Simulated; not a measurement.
# Ca2Ni9Rh, a composed functional: a self-consistent calculation at fixed positions

Program: an electronic-structure code (development build), plane waves with its own PAW datasets. The cell is a crystal's, with a point defect. It was generated, and needn't be a real material.

## Input

Lengths are in Å, energies in eV and positions fractional. Keys for the starting density, mixing and convergence are left out.

```yaml
crystal:
  lattice:
    - [2.496347, 4.314289, 0.023143]
    - [-2.498318, 4.337358, 3.94827]
    - [2.563449, -4.331099, 3.981346]
  atoms:
    - { symbol: Ca, position: [0.992028, 0.963334, 0.988572] }
    - { symbol: Ca, position: [0.990157, 0.525025, 0.516454] }
    - { symbol: Ni, position: [0.508168, 0.53012, 0.005607] }
    - { symbol: Ni, position: [0.450362, 0.025594, 0.512493] }
    - { symbol: Ni, position: [0.486777, 0.24788, 0.252083] }
    - { symbol: Ni, position: [0.475733, 0.735459, 0.752416] }
    - { symbol: Ni, position: [0.025156, 0.487207, 0.999258] }
    - { symbol: Rh, position: [0.001715, 0.031182, 0.522549] }
    - { symbol: Ni, position: [0.330789, 0.67274, 0.340763] }
    - { symbol: Ni, position: [0.34293, 0.137203, 0.828553] }
    - { symbol: Ni, position: [0.679187, 0.816445, 0.136737] }
    - { symbol: Ni, position: [0.648336, 0.331625, 0.652547] }
kpoints:
  mp_grid: { grid: [4, 3, 3], shift: [0.5, 0.0, 0.5] }
magnetization:
  spin_polarized: false
scf:
  occupations: { method: fermi_dirac }
  lower_state_search: "off"
hamiltonian:
  pseudopotentials: { kind: paw }
  xc: { exchange: rpbe, correlation: pbe }
basis:
  ecutwfc: 420
```

## Result

- Free energy: -62655.0279 eV per cell, -5221.2523 eV per atom (its zero depends on the PAW datasets)
- Energy extrapolated to zero smearing: -62654.7257 eV per cell
- Valence electrons: 199
- k-points at the start of the run: 18
- Spin: not polarised

Electrons near each atom are the smooth valence density's integral over a sphere (radii in Å: Ca 1.40, Ni 1.38, Rh 1.40). The spheres may overlap, only waves up to 11 Å⁻¹ are summed, and the values aren't ionic charges.

| Atom | Electrons |
|---|---|
| Ca 1 | 8.59 |
| Ca 2 | 8.55 |
| Ni 3 | 17.87 |
| Ni 4 | 18.01 |
| Ni 5 | 17.72 |
| Ni 6 | 17.98 |
| Ni 7 | 17.75 |
| Rh 8 | 16.62 |
| Ni 9 | 17.74 |
| Ni 10 | 18.03 |
| Ni 11 | 17.82 |
| Ni 12 | 17.90 |

Long-wave Fourier components of the smooth valence density, as its integral over the cell times exp(-iG·r), in electrons:

| h k l | d, Å | Re | Im |
|---|---|---|---|
| 0 0 1 | 5.906 | 2.12 | 6.01 |
| 0 1 0 | 5.829 | -1.60 | 2.16 |
| 0 1 -1 | 4.361 | -41.2 | 6.13 |
| 1 0 0 | 4.331 | -50.1 | -9.49 |
| 1 1 -1 | 4.324 | -49.0 | -1.46 |
| 1 1 0 | 4.238 | -0.64 | -5.26 |
| 1 0 -1 | 4.202 | 0.50 | 7.29 |
| 0 1 1 | 3.964 | -14.2 | 17.0 |
| 1 0 1 | 3.052 | 4.61 | 4.47 |
| 1 1 -2 | 3.034 | -8.28 | -6.06 |
| 1 2 -1 | 3.026 | 1.96 | 13.7 |
| 1 -1 0 | 3.018 | -1.52 | -5.13 |
| 0 0 2 | 2.953 | 14.7 | -8.01 |
| 1 1 1 | 2.946 | 9.70 | 3.04 |

This state isn't known to be the ground state.
